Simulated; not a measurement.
# Lu2Cr4Se8, PBE: a self-consistent calculation at fixed positions

Program: an electronic-structure code (development build), plane waves with its own PAW datasets. The cell is a known structure type with other elements put in, then strained and with its atoms displaced. It was generated, and needn't be a real material.

## Input

Lengths are in Å, energies in eV and positions fractional. Keys for the starting density, mixing and convergence are left out.

```yaml
crystal:
  lattice:
    - [0.090432, 5.56326, 5.441974]
    - [5.862542, -0.054482, 5.586887]
    - [5.624545, 5.470176, 0.183515]
  atoms:
    - { symbol: Lu, position: [0.149456, 0.119135, 0.126188] }
    - { symbol: Lu, position: [0.851758, 0.89042, 0.899443] }
    - { symbol: Cr, position: [0.512518, 0.499632, 0.472818] }
    - { symbol: Cr, position: [0.989479, 0.510442, 0.530289] }
    - { symbol: Cr, position: [0.470771, 0.485272, 0.031521] }
    - { symbol: Cr, position: [0.519765, 0.000806, 0.486183] }
    - { symbol: Se, position: [0.27037, 0.25274, 0.249055] }
    - { symbol: Se, position: [0.317534, 0.762737, 0.705555] }
    - { symbol: Se, position: [0.255914, 0.231091, 0.703592] }
    - { symbol: Se, position: [0.754098, 0.286743, 0.723432] }
    - { symbol: Se, position: [0.737307, 0.291945, 0.243518] }
    - { symbol: Se, position: [0.732413, 0.748025, 0.744777] }
    - { symbol: Se, position: [0.290712, 0.685363, 0.257895] }
    - { symbol: Se, position: [0.700661, 0.739469, 0.291171] }
kpoints:
  mp_grid: { grid: [3, 3, 3], shift: [0.5, 0.5, 0.5] }
magnetization:
  spin_polarized: false
scf:
  occupations: { method: fermi_dirac }
  lower_state_search: "off"
hamiltonian:
  pseudopotentials: { kind: paw }
  xc: pbe
basis:
  ecutwfc: 420
```

## Result

- Free energy: -86731.4359 eV per cell, -6195.1026 eV per atom (its zero depends on the PAW datasets)
- Energy extrapolated to zero smearing: -86730.9402 eV per cell
- Valence electrons: 234
- k-points at the start of the run: 14
- Spin: not polarised

Electrons near each atom are the smooth valence density's integral over a sphere (radii in Å: Lu 1.40, Cr 1.40, Se 1.40). The spheres may overlap, only waves up to 11 Å⁻¹ are summed, and the values aren't ionic charges.

| Atom | Electrons |
|---|---|
| Lu 1 | 22.98 |
| Lu 2 | 22.97 |
| Cr 3 | 13.21 |
| Cr 4 | 13.04 |
| Cr 5 | 13.12 |
| Cr 6 | 13.15 |
| Se 7 | 15.23 |
| Se 8 | 15.04 |
| Se 9 | 15.09 |
| Se 10 | 15.11 |
| Se 11 | 15.10 |
| Se 12 | 15.06 |
| Se 13 | 15.15 |
| Se 14 | 15.27 |

Long-wave Fourier components of the smooth valence density, as its integral over the cell times exp(-iG·r), in electrons:

| h k l | d, Å | Re | Im |
|---|---|---|---|
| 0 1 0 | 6.574 | -2.75 | -1.75 |
| 1 1 1 | 6.494 | 4.95 | 1.30 |
| 1 0 0 | 6.351 | -17.1 | 2.06 |
| 0 0 1 | 6.213 | -5.93 | -6.84 |
| 0 1 1 | 5.689 | 3.85 | 5.49 |
| 1 0 1 | 5.542 | -2.92 | 8.54 |
| 1 1 0 | 5.416 | -5.30 | -12.8 |
| 1 2 1 | 4.044 | -37.6 | 10.0 |
| 1 -1 0 | 4.024 | 42.2 | 7.25 |
| 1 1 2 | 3.918 | -40.7 | 18.4 |
| 2 1 1 | 3.889 | -39.0 | -12.1 |
| 0 1 -1 | 3.858 | 40.6 | -11.9 |
| 1 0 -1 | 3.812 | 42.9 | -9.47 |
| 0 2 1 | 3.489 | -36.1 | 0.91 |

This state isn't known to be the ground state.
